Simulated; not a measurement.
# Ge2W, PBE: a self-consistent calculation at fixed positions

Program: an electronic-structure code (development build), plane waves with its own PAW datasets. The cell is disordered. It was generated, and needn't be a real material.

## Input

Lengths are in Å, energies in eV and positions fractional. Keys for the starting density, mixing and convergence are left out.

```yaml
crystal:
  lattice:
    - [3.567104, -0.047368, 0.219055]
    - [-0.138513, 3.391844, -0.671947]
    - [-0.036876, 0.152097, 3.997115]
  atoms:
    - { symbol: Ge, position: [0.331206, 0.120747, 0.257089] }
    - { symbol: Ge, position: [0.806767, 0.663247, 0.201149] }
    - { symbol: W, position: [0.80582, 0.112746, 0.736829] }
kpoints:
  mp_grid: { grid: [5, 5, 5], shift: [0.5, 0.0, 0.5] }
magnetization:
  spin_polarized: false
scf:
  occupations: { method: cold, width: 0.0109 }
  lower_state_search: "off"
hamiltonian:
  pseudopotentials: { kind: paw }
  xc: pbe
basis:
  ecutwfc: 420
```

## Result

- Free energy: -18971.5909 eV per cell, -6323.8636 eV per atom (its zero depends on the PAW datasets)
- Energy extrapolated to zero smearing: -18971.5908 eV per cell
- Valence electrons: 42
- k-points at the start of the run: 63
- Spin: not polarised

Electrons near each atom are the smooth valence density's integral over a sphere (radii in Å: Ge 1.40, W 1.40). The spheres may overlap, only waves up to 11 Å⁻¹ are summed, and the values aren't ionic charges.

| Atom | Electrons |
|---|---|
| Ge 1 | 13.49 |
| Ge 2 | 13.70 |
| W 3 | 12.61 |

Long-wave Fourier components of the smooth valence density, as its integral over the cell times exp(-iG·r), in electrons:

| h k l | d, Å | Re | Im |
|---|---|---|---|
| 0 0 1 | 3.947 | 2.06 | -12.1 |
| 1 0 0 | 3.563 | 1.51 | 8.91 |
| 0 1 0 | 3.412 | 8.51 | -3.69 |
| 0 1 -1 | 2.803 | -7.75 | 0.11 |
| 1 0 1 | 2.702 | -4.79 | 6.04 |
| 1 0 -1 | 2.591 | 6.36 | -1.01 |
| 1 -1 0 | 2.539 | 5.47 | -9.71 |
| 0 1 1 | 2.405 | 2.57 | 4.75 |
| 1 1 0 | 2.397 | -11.5 | -1.33 |
| 1 -1 1 | 2.291 | -17.1 | -10.5 |
| 1 1 -1 | 2.125 | 3.53 | -18.8 |
| 1 -1 -1 | 2.008 | 17.6 | 5.76 |
| 1 1 1 | 1.980 | -7.41 | 16.5 |
| 0 0 2 | 1.974 | -16.5 | -4.07 |

This state isn't known to be the ground state.
